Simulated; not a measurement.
# Sn2Zn2Na4N8, r2SCAN: a self-consistent calculation at fixed positions

Program: an electronic-structure code (development build), plane waves with its own PAW datasets. The cell is a known structure type with other elements put in, then strained and with its atoms displaced. It was generated, and needn't be a real material.

## Input

Lengths are in Å, energies in eV and positions fractional. Keys for the starting density, mixing and convergence are left out.

```yaml
crystal:
  lattice:
    - [7.175968, 0.128957, 0.064854]
    - [0.100625, 5.990995, -0.033304]
    - [0.054463, -0.031678, 5.573525]
  atoms:
    - { symbol: Sn, position: [0.246041, 0.697625, 0.008344] }
    - { symbol: Sn, position: [0.74612, 0.329671, 0.518469] }
    - { symbol: Zn, position: [0.022463, 0.148191, 0.997248] }
    - { symbol: Zn, position: [0.509267, 0.820336, 0.487392] }
    - { symbol: Na, position: [0.250564, 0.315101, 0.471914] }
    - { symbol: Na, position: [0.739659, 0.679704, 0.023237] }
    - { symbol: Na, position: [0.982177, 0.81413, 0.467273] }
    - { symbol: Na, position: [0.49551, 0.17923, 0.97929] }
    - { symbol: "N", position: [0.219848, 0.385509, 0.927989] }
    - { symbol: "N", position: [0.720687, 0.611322, 0.420357] }
    - { symbol: "N", position: [0.286501, 0.712833, 0.319117] }
    - { symbol: "N", position: [0.752972, 0.299915, 0.833596] }
    - { symbol: "N", position: [0.04454, 0.85772, 0.924628] }
    - { symbol: "N", position: [0.546165, 0.164218, 0.423653] }
    - { symbol: "N", position: [0.467446, 0.809473, 0.85465] }
    - { symbol: "N", position: [0.942749, 0.204145, 0.348658] }
kpoints:
  mp_grid: { grid: [3, 3, 3], shift: [0.5, 0.0, 0.0] }
magnetization:
  spin_polarized: false
scf:
  occupations: { method: fermi_dirac }
  lower_state_search: "off"
hamiltonian:
  pseudopotentials: { kind: paw }
  xc: r2scan
basis:
  ecutwfc: 500
```

## Result

- Free energy: -27743.0999 eV per cell, -1733.9437 eV per atom (its zero depends on the PAW datasets)
- Energy extrapolated to zero smearing: -27742.7737 eV per cell
- Valence electrons: 128
- k-points at the start of the run: 14
- Spin: not polarised

Electrons near each atom are the smooth valence density's integral over a sphere (radii in Å: Sn 1.40, Zn 1.40, Na 1.40, N 1.02). The spheres may overlap, only waves up to 11 Å⁻¹ are summed, and the values aren't ionic charges.

| Atom | Electrons |
|---|---|
| Sn 1 | 13.88 |
| Sn 2 | 14.17 |
| Zn 3 | 11.85 |
| Zn 4 | 11.68 |
| Na 5 | 8.36 |
| Na 6 | 8.45 |
| Na 7 | 8.41 |
| Na 8 | 8.54 |
| N 9 | 4.72 |
| N 10 | 4.95 |
| N 11 | 4.93 |
| N 12 | 4.86 |
| N 13 | 5.03 |
| N 14 | 4.78 |
| N 15 | 4.73 |
| N 16 | 4.83 |

Long-wave Fourier components of the smooth valence density, as its integral over the cell times exp(-iG·r), in electrons:

| h k l | d, Å | Re | Im |
|---|---|---|---|
| 1 0 0 | 7.172 | -1.89 | 0.68 |
| 0 1 0 | 5.988 | 0.25 | 1.49 |
| 0 0 1 | 5.572 | 0.90 | -3.59 |
| 1 1 0 | 4.678 | 11.8 | -8.81 |
| 1 -1 0 | 4.519 | -7.70 | 3.39 |
| 1 0 1 | 4.442 | 6.75 | -18.6 |
| 1 0 -1 | 4.360 | 11.3 | -13.0 |
| 0 1 -1 | 4.103 | -0.83 | 3.37 |
| 0 1 1 | 4.056 | 8.19 | 4.52 |
| 1 1 1 | 3.588 | 5.68 | 4.17 |
| 2 0 0 | 3.586 | -2.32 | -4.49 |
| 1 1 -1 | 3.577 | 4.92 | 2.57 |
| 1 -1 1 | 3.547 | 6.07 | -1.07 |
| 1 -1 -1 | 3.475 | 2.25 | 5.57 |

This state isn't known to be the ground state.
